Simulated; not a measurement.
# YO2, r2SCAN: a self-consistent calculation at fixed positions

Program: an electronic-structure code (development build), plane waves with its own PAW datasets. The system is an isolated atom, molecule or cluster in a periodic box.

## Input

Lengths are in Å, energies in eV and positions fractional. Keys for the starting density, mixing and convergence are left out.

```yaml
crystal:
  lattice:
    - [8.60874, 0.0, 0.0]
    - [0.0, 10.499823, 0.0]
    - [0.0, 0.0, 9.537416]
  atoms:
    - { symbol: "Y", position: [0.426672928, 0.421769258, 0.421167046] }
    - { symbol: O, position: [0.573327072, 0.349826464, 0.614873015] }
    - { symbol: O, position: [0.459692936, 0.650173536, 0.385126985] }
kpoints:
  mp_grid: { grid: [1, 1, 1], shift: [0.0, 0.0, 0.0] }
magnetization:
  spin_polarized: false
scf:
  occupations: { method: fermi_dirac, width: 0.0734 }
  lower_state_search: "off"
hamiltonian:
  pseudopotentials: { kind: paw }
  xc: r2scan
total_charge: -1
basis:
  ecutwfc: 500
```

## Result

- Free energy: -4993.4017 eV per cell, -1664.4672 eV per atom (its zero depends on the PAW datasets)
- Energy extrapolated to zero smearing: -4993.3784 eV per cell
- Valence electrons: 24
- k-points at the start of the run: 1
- Spin: not polarised

Electrons near each atom are the smooth valence density's integral over a sphere (radii in Å: Y 1.40, O 0.95). The spheres may overlap, only waves up to 11 Å⁻¹ are summed, and the values aren't ionic charges.

| Atom | Electrons |
|---|---|
| Y 1 | 8.73 |
| O 2 | 5.40 |
| O 3 | 5.38 |

Long-wave Fourier components of the smooth valence density, as its integral over the cell times exp(-iG·r), in electrons:

| h k l | d, Å | Re | Im |
|---|---|---|---|
| 0 1 0 | 10.500 | -16.1 | -4.40 |
| 0 0 1 | 9.537 | -18.1 | -4.40 |
| 1 0 0 | 8.609 | -20.4 | -2.80 |
| 0 1 1 | 7.060 | 17.2 | 7.34 |
| 0 1 -1 | 7.060 | 7.41 | -0.03 |
| 1 1 0 | 6.657 | 15.4 | 5.91 |
| 1 -1 0 | 6.657 | 11.9 | -0.63 |
| 1 0 1 | 6.391 | 10.8 | 6.19 |
| 1 0 -1 | 6.391 | 20.2 | -1.50 |
| 1 1 1 | 5.459 | -12.9 | -6.76 |
| 1 1 -1 | 5.459 | -10.3 | -3.21 |
| 1 -1 1 | 5.459 | -1.80 | -3.97 |
| 1 -1 -1 | 5.459 | -17.0 | 5.16 |
| 0 2 0 | 5.250 | 0.65 | 6.34 |

This state isn't known to be the ground state.
